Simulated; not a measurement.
# MgAu, a composed functional: a self-consistent calculation at fixed positions

Program: an electronic-structure code (development build), plane waves with its own PAW datasets. The cell is a known structure type with other elements put in, at an estimated volume, with no exact symmetry. It was generated, and needn't be a real material.

## Input

Lengths are in Å, energies in eV and positions fractional. Keys for the starting density, mixing and convergence are left out.

```yaml
crystal:
  lattice:
    - [-0.00431035, 2.42968597, 2.43383269]
    - [2.44783194, -0.00424022, 2.43376256]
    - [2.45598715, 2.43777004, -0.01239442]
  atoms:
    - { symbol: Mg, position: [0.050519, 0.979737, 0.961302] }
    - { symbol: Au, position: [0.490008, 0.494205, 0.494843] }
kpoints:
  mp_grid: { grid: [6, 6, 6], shift: [0.5, 0.0, 0.0] }
magnetization:
  spin_polarized: false
scf:
  occupations: { method: fermi_dirac }
  lower_state_search: "off"
hamiltonian:
  pseudopotentials: { kind: paw }
  xc: { exchange: pbe, correlation: lyp }
basis:
  ecutwfc: 420
```

## Result

- Free energy: -15058.6394 eV per cell, -7529.3197 eV per atom (its zero depends on the PAW datasets)
- Energy extrapolated to zero smearing: -15058.6334 eV per cell
- Valence electrons: 29
- k-points at the start of the run: 108
- Spin: not polarised

Electrons near each atom are the smooth valence density's integral over a sphere (radii in Å: Mg 1.40, Au 1.40). The spheres may overlap, only waves up to 11 Å⁻¹ are summed, and the values aren't ionic charges.

| Atom | Electrons |
|---|---|
| Mg 1 | 9.99 |
| Au 2 | 18.29 |

Long-wave Fourier components of the smooth valence density, as its integral over the cell times exp(-iG·r), in electrons:

| h k l | d, Å | Re | Im |
|---|---|---|---|
| 0 0 1 | 2.832 | -4.39 | 1.33 |
| 1 0 0 | 2.820 | -4.48 | -2.90 |
| 0 1 0 | 2.820 | -4.20 | 0.48 |
| 1 1 1 | 2.813 | -4.05 | -1.09 |
| 0 1 1 | 2.454 | 15.5 | 2.98 |
| 1 1 0 | 2.440 | 15.7 | -0.28 |
| 1 0 1 | 2.436 | 15.7 | 0.42 |
| 1 0 -1 | 1.735 | 9.74 | -2.60 |
| 1 1 2 | 1.730 | 10.2 | 2.38 |
| 0 1 -1 | 1.728 | 10.4 | -0.58 |
| 1 -1 0 | 1.728 | 9.96 | -2.09 |
| 1 2 1 | 1.726 | 10.3 | 1.81 |
| 2 1 1 | 1.720 | 10.1 | -0.33 |
| 0 1 2 | 1.481 | 0.11 | 2.22 |

This state isn't known to be the ground state.
